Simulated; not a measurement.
# Ag2Sc2C4, revPBE0: a self-consistent calculation at fixed positions

Program: an electronic-structure code (development build), plane waves with its own PAW datasets. The cell is a known structure type with other elements put in, at an estimated volume. It was generated, and needn't be a real material.

## Input

Lengths are in Å, energies in eV and positions fractional. Keys for the starting density, mixing and convergence are left out.

```yaml
crystal:
  lattice:
    - [1.63337, 2.829078, 0.0]
    - [-1.63337, 2.829078, 0.0]
    - [0.0, 0.0, 12.515559]
  atoms:
    - { symbol: Ag, position: [0.3333, 0.3334, 0.25] }
    - { symbol: Ag, position: [0.6666, 0.6667, 0.75] }
    - { symbol: Sc, position: [0.0, 0.0, 0.0] }
    - { symbol: Sc, position: [0.0, 0.0, 0.5] }
    - { symbol: C, position: [0.3333, 0.3334, 0.0818] }
    - { symbol: C, position: [0.6666, 0.6667, 0.5818] }
    - { symbol: C, position: [0.3333, 0.3334, 0.4182] }
    - { symbol: C, position: [0.6667, 0.6667, 0.9182] }
kpoints:
  mp_grid: { grid: [4, 4, 1], shift: [0, 0, 0] }
magnetization:
  spin_polarized: false
scf:
  occupations: { method: fermi_dirac, width: 0.1327 }
hamiltonian:
  pseudopotentials: { kind: paw }
  xc: revpbe0
basis:
  ecutwfc: 420
```

## Result

The hybrid ran on the mesh above. Its free energy and density were then corrected to a 6×6×2 mesh, by adding the change that a revPBE run showed between the two meshes.

- Free energy: -20465.3151 eV per cell, -2558.1644 eV per atom (its zero depends on the PAW datasets)
- Valence electrons: 76
- k-points at the start of the run: 10
- Spin: not polarised

Electrons near each atom are the smooth valence density's integral over a sphere (radii in Å: Ag 1.40, Sc 1.40, C 1.06). The spheres may overlap, only waves up to 11 Å⁻¹ are summed, and the values aren't ionic charges.

| Atom | Electrons |
|---|---|
| Ag 1 | 18.11 |
| Ag 2 | 18.11 |
| Sc 3 | 10.39 |
| Sc 4 | 10.39 |
| C 5 | 3.59 |
| C 6 | 3.59 |
| C 7 | 3.59 |
| C 8 | 3.59 |

Long-wave Fourier components of the smooth valence density, as its integral over the cell times exp(-iG·r), in electrons:

| h k l | d, Å | Re | Im |
|---|---|---|---|
| 0 0 2 | 6.258 | -7.88 | 0.00 |
| 0 0 4 | 3.129 | 34.7 | 0.00 |
| 0 1 0 | 2.829 | -4.38 | 0.01 |
| 1 0 0 | 2.829 | -4.38 | 0.00 |
| 1 1 0 | 2.829 | -4.37 | 0.00 |
| 0 1 1 | 2.760 | -24.0 | 0.01 |
| 0 1 -1 | 2.760 | 24.0 | -0.01 |
| 1 0 1 | 2.760 | -24.0 | -0.01 |
| 1 0 -1 | 2.760 | 24.0 | 0.01 |
| 1 1 1 | 2.760 | 24.0 | 0.00 |
| 1 1 -1 | 2.760 | -24.0 | 0.00 |
| 0 1 2 | 2.578 | 20.2 | 0.00 |
| 0 1 -2 | 2.578 | 20.2 | 0.00 |
| 1 0 2 | 2.578 | 20.2 | 0.00 |

This state isn't known to be the ground state.
